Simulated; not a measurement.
# Se9, r2SCAN: a self-consistent calculation at fixed positions

Program: an electronic-structure code (development build), plane waves with its own PAW datasets. The cell is a known structure type with other elements put in, then strained and with its atoms displaced. It was generated, and needn't be a real material.

## Input

Lengths are in Å, energies in eV and positions fractional. Keys for the starting density, mixing and convergence are left out.

```yaml
crystal:
  lattice:
    - [3.873101, 6.647241, -0.048428]
    - [-3.713419, 6.555049, -0.000681]
    - [-0.028975, -0.017206, 4.521044]
  atoms:
    - { symbol: Se, position: [0.751056, 0.55288, 0.599325] }
    - { symbol: Se, position: [0.728473, 0.746176, 0.313107] }
    - { symbol: Se, position: [0.544224, 0.706903, 0.977627] }
    - { symbol: Se, position: [0.334031, 0.481241, 0.443772] }
    - { symbol: Se, position: [0.460274, 0.24161, 0.726055] }
    - { symbol: Se, position: [0.197235, 0.29254, 0.095247] }
    - { symbol: Se, position: [0.863725, 0.139579, 0.143854] }
    - { symbol: Se, position: [0.997776, 0.900014, 0.868288] }
    - { symbol: Se, position: [0.128138, 0.014624, 0.499003] }
kpoints:
  mp_grid: { grid: [3, 3, 4], shift: [0.0, 0.5, 0.5] }
magnetization:
  spin_polarized: false
scf:
  occupations: { method: fermi_dirac, width: 0.1428 }
  lower_state_search: "off"
hamiltonian:
  pseudopotentials: { kind: paw }
  xc: r2scan
basis:
  ecutwfc: 500
```

## Result

- Free energy: -49297.5296 eV per cell, -5477.5033 eV per atom (its zero depends on the PAW datasets)
- Energy extrapolated to zero smearing: -49297.5113 eV per cell
- Valence electrons: 144
- k-points at the start of the run: 18
- Spin: not polarised

Electrons near each atom are the smooth valence density's integral over a sphere (radii in Å: Se 1.40). The spheres may overlap, only waves up to 11 Å⁻¹ are summed, and the values aren't ionic charges.

| Atom | Electrons |
|---|---|
| Se 1 | 15.91 |
| Se 2 | 15.95 |
| Se 3 | 15.33 |
| Se 4 | 15.31 |
| Se 5 | 15.35 |
| Se 6 | 14.86 |
| Se 7 | 15.46 |
| Se 8 | 15.51 |
| Se 9 | 15.06 |

Long-wave Fourier components of the smooth valence density, as its integral over the cell times exp(-iG·r), in electrons:

| h k l | d, Å | Re | Im |
|---|---|---|---|
| 1 0 0 | 6.646 | 1.63 | 3.67 |
| 1 1 0 | 6.600 | 2.84 | -7.26 |
| 0 1 0 | 6.508 | 0.03 | -0.98 |
| 0 0 1 | 4.521 | -2.22 | -2.30 |
| 2 1 0 | 3.846 | 44.1 | -8.70 |
| 1 -1 0 | 3.792 | 59.8 | 1.82 |
| 1 2 0 | 3.766 | 50.1 | -2.79 |
| 1 0 -1 | 3.764 | 1.11 | 13.3 |
| 1 1 -1 | 3.742 | 7.37 | -8.42 |
| 0 1 1 | 3.725 | 13.6 | -1.89 |
| 1 1 1 | 3.717 | -6.65 | 7.18 |
| 1 0 1 | 3.713 | 7.96 | -4.95 |
| 0 1 -1 | 3.700 | 14.4 | -3.40 |
| 2 0 0 | 3.323 | -7.91 | -0.36 |

This state isn't known to be the ground state.
